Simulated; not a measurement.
# Na2Si2Be2, r2SCAN: a self-consistent calculation at fixed positions

Program: an electronic-structure code (development build), plane waves with its own PAW datasets. The cell is a known structure type with other elements put in, then strained and with its atoms displaced. It was generated, and needn't be a real material.

## Input

Lengths are in Å, energies in eV and positions fractional. Keys for the starting density, mixing and convergence are left out.

```yaml
crystal:
  lattice:
    - [3.974295, 0.042633, 0.028553]
    - [0.042633, 3.984252, -0.067578]
    - [0.050928, -0.120534, 7.229187]
  atoms:
    - { symbol: Na, position: [0.253196, 0.248945, 0.586018] }
    - { symbol: Na, position: [0.749058, 0.735533, 0.405569] }
    - { symbol: Si, position: [0.268199, 0.238186, 0.212554] }
    - { symbol: Si, position: [0.735858, 0.763444, 0.75309] }
    - { symbol: Be, position: [0.722958, 0.221185, 0.005753] }
    - { symbol: Be, position: [0.260563, 0.76265, 0.983999] }
kpoints:
  mp_grid: { grid: [5, 5, 3], shift: [0.0, 0.0, 0.0] }
magnetization:
  spin_polarized: false
scf:
  occupations: { method: fermi_dirac, width: 0.0224 }
  lower_state_search: "off"
hamiltonian:
  pseudopotentials: { kind: paw }
  xc: r2scan
basis:
  ecutwfc: 500
```

## Result

- Free energy: -4439.4698 eV per cell, -739.9116 eV per atom (its zero depends on the PAW datasets)
- Energy extrapolated to zero smearing: -4439.4668 eV per cell
- Valence electrons: 30
- k-points at the start of the run: 38
- Spin: not polarised

Electrons near each atom are the smooth valence density's integral over a sphere (radii in Å: Na 1.40, Si 1.40, Be 1.31). The spheres may overlap, only waves up to 11 Å⁻¹ are summed, and the values aren't ionic charges.

| Atom | Electrons |
|---|---|
| Na 1 | 8.37 |
| Na 2 | 8.40 |
| Si 3 | 3.13 |
| Si 4 | 3.08 |
| Be 5 | 1.52 |
| Be 6 | 1.48 |

Long-wave Fourier components of the smooth valence density, as its integral over the cell times exp(-iG·r), in electrons:

| h k l | d, Å | Re | Im |
|---|---|---|---|
| 0 0 1 | 7.226 | -10.0 | -0.18 |
| 0 1 0 | 3.982 | -0.05 | -0.03 |
| 1 0 0 | 3.973 | -0.84 | -0.03 |
| 0 0 2 | 3.613 | 4.33 | -0.32 |
| 0 1 -1 | 3.538 | -3.49 | -0.53 |
| 1 0 1 | 3.503 | 4.50 | -0.15 |
| 1 0 -1 | 3.460 | -4.77 | -0.12 |
| 0 1 1 | 3.438 | 5.15 | 0.30 |
| 1 1 0 | 2.844 | -14.0 | -0.41 |
| 1 -1 0 | 2.782 | 13.7 | -0.74 |
| 0 1 -2 | 2.722 | 11.7 | -0.11 |
| 1 0 2 | 2.693 | -11.7 | -0.53 |
| 1 1 -1 | 2.659 | 11.4 | 0.24 |
| 1 0 -2 | 2.654 | 11.4 | -0.79 |

This state isn't known to be the ground state.
